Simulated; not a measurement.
# SeMg, r2SCANh: a self-consistent calculation at fixed positions

Program: an electronic-structure code (development build), plane waves with its own PAW datasets. The cell is a known structure type with other elements put in, at an estimated volume. It was generated, and needn't be a real material.

## Input

Lengths are in Å, energies in eV and positions fractional. Keys for the starting density, mixing and convergence are left out.

```yaml
crystal:
  lattice:
    - [3.713262, 0.0, 0.0]
    - [0.0, 3.713262, 0.0]
    - [0.0, 0.0, 3.713262]
  atoms:
    - { symbol: Se, position: [0.5, 0.5, 0.5] }
    - { symbol: Mg, position: [0.0, 0.0, 0.0] }
kpoints:
  mp_grid: { grid: [3, 3, 3], shift: [0, 0, 0] }
magnetization:
  spin_polarized: false
scf:
  occupations: { method: fermi_dirac }
hamiltonian:
  pseudopotentials: { kind: paw }
  xc: r2scanh
basis:
  ecutwfc: 500
```

## Result

The hybrid ran on the mesh above. Its free energy and density were then corrected to a 5×5×5 mesh, by adding the change that an r2SCAN run showed between the two meshes.

- Free energy: -7405.3401 eV per cell, -3702.6701 eV per atom (its zero depends on the PAW datasets)
- Valence electrons: 26
- k-points at the start of the run: 4
- Spin: not polarised

Electrons near each atom are the smooth valence density's integral over a sphere (radii in Å: Se 1.40, Mg 1.40). The spheres may overlap, only waves up to 11 Å⁻¹ are summed, and the values aren't ionic charges.

| Atom | Electrons |
|---|---|
| Se 1 | 15.01 |
| Mg 2 | 8.47 |

Long-wave Fourier components of the smooth valence density, as its integral over the cell times exp(-iG·r), in electrons:

| h k l | d, Å | Re | Im |
|---|---|---|---|
| 0 0 1 | 3.713 | -4.85 | 0.00 |
| 0 1 0 | 3.713 | -4.85 | 0.00 |
| 1 0 0 | 3.713 | -4.85 | 0.00 |
| 0 1 1 | 2.626 | 16.5 | 0.00 |
| 0 1 -1 | 2.626 | 16.5 | 0.00 |
| 1 0 1 | 2.626 | 16.5 | 0.00 |
| 1 0 -1 | 2.626 | 16.5 | 0.00 |
| 1 1 0 | 2.626 | 16.5 | 0.00 |
| 1 -1 0 | 2.626 | 16.5 | 0.00 |
| 1 1 1 | 2.144 | -2.22 | 0.00 |
| 1 1 -1 | 2.144 | -2.22 | 0.00 |
| 1 -1 1 | 2.144 | -2.22 | 0.00 |
| 1 -1 -1 | 2.144 | -2.22 | 0.00 |
| 0 0 2 | 1.857 | 12.6 | 0.00 |

This state isn't known to be the ground state.
